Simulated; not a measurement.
# Sb3Ni5, a composed functional: a self-consistent calculation at fixed positions

Program: an electronic-structure code (development build), plane waves with its own PAW datasets. The cell is a known structure type with other elements put in, then strained and with its atoms displaced. It was generated, and needn't be a real material.

## Input

Lengths are in Å, energies in eV and positions fractional. Keys for the starting density, mixing and convergence are left out.

```yaml
crystal:
  lattice:
    - [4.13369, 3.730117, 0.016696]
    - [4.20957, -3.815142, 0.017096]
    - [-0.016919, 0.000225, -4.19184]
  atoms:
    - { symbol: Sb, position: [0.278449, 0.260913, 0.578744] }
    - { symbol: Sb, position: [0.782426, 0.751966, 0.413592] }
    - { symbol: Sb, position: [0.944105, 0.975916, 0.990862] }
    - { symbol: Ni, position: [0.222499, 0.764201, 0.517674] }
    - { symbol: Ni, position: [0.775719, 0.26164, 0.369673] }
    - { symbol: Ni, position: [0.595673, 0.556838, 0.063776] }
    - { symbol: Ni, position: [0.506843, 0.038317, 0.985281] }
    - { symbol: Ni, position: [0.020881, 0.508691, 0.039845] }
kpoints:
  mp_grid: { grid: [3, 3, 4], shift: [0.5, 0.5, 0.0] }
magnetization:
  spin_polarized: false
scf:
  occupations: { method: gaussian, width: 0.0541 }
  lower_state_search: "off"
hamiltonian:
  pseudopotentials: { kind: paw }
  xc: { exchange: r2scan, correlation: pbe }
basis:
  ecutwfc: 500
```

## Result

- Free energy: -48713.8245 eV per cell, -6089.2281 eV per atom (its zero depends on the PAW datasets)
- Energy extrapolated to zero smearing: -48713.8206 eV per cell
- Valence electrons: 135
- k-points at the start of the run: 19
- Spin: not polarised

Electrons near each atom are the smooth valence density's integral over a sphere (radii in Å: Sb 1.40, Ni 1.38). The spheres may overlap, only waves up to 11 Å⁻¹ are summed, and the values aren't ionic charges.

| Atom | Electrons |
|---|---|
| Sb 1 | 13.08 |
| Sb 2 | 13.70 |
| Sb 3 | 13.48 |
| Ni 4 | 17.48 |
| Ni 5 | 17.75 |
| Ni 6 | 17.85 |
| Ni 7 | 17.70 |
| Ni 8 | 17.75 |

Long-wave Fourier components of the smooth valence density, as its integral over the cell times exp(-iG·r), in electrons:

| h k l | d, Å | Re | Im |
|---|---|---|---|
| 0 1 0 | 5.652 | -3.98 | 4.63 |
| 1 0 0 | 5.540 | 3.79 | 12.1 |
| 0 0 1 | 4.192 | 10.6 | -17.9 |
| 1 1 0 | 4.171 | -2.59 | 2.63 |
| 1 -1 0 | 3.772 | -13.7 | -9.09 |
| 0 1 -1 | 3.376 | -2.84 | -12.1 |
| 0 1 1 | 3.358 | -3.01 | 10.4 |
| 1 0 -1 | 3.351 | -30.4 | 17.3 |
| 1 0 1 | 3.334 | 17.2 | 11.3 |
| 1 1 -1 | 2.969 | -11.8 | 6.03 |
| 1 1 1 | 2.945 | -25.5 | -10.6 |
| 0 2 0 | 2.826 | -0.01 | -8.19 |
| 1 -1 -1 | 2.804 | 1.56 | -3.50 |
| 1 -1 1 | 2.804 | 1.56 | 7.26 |

This state isn't known to be the ground state.
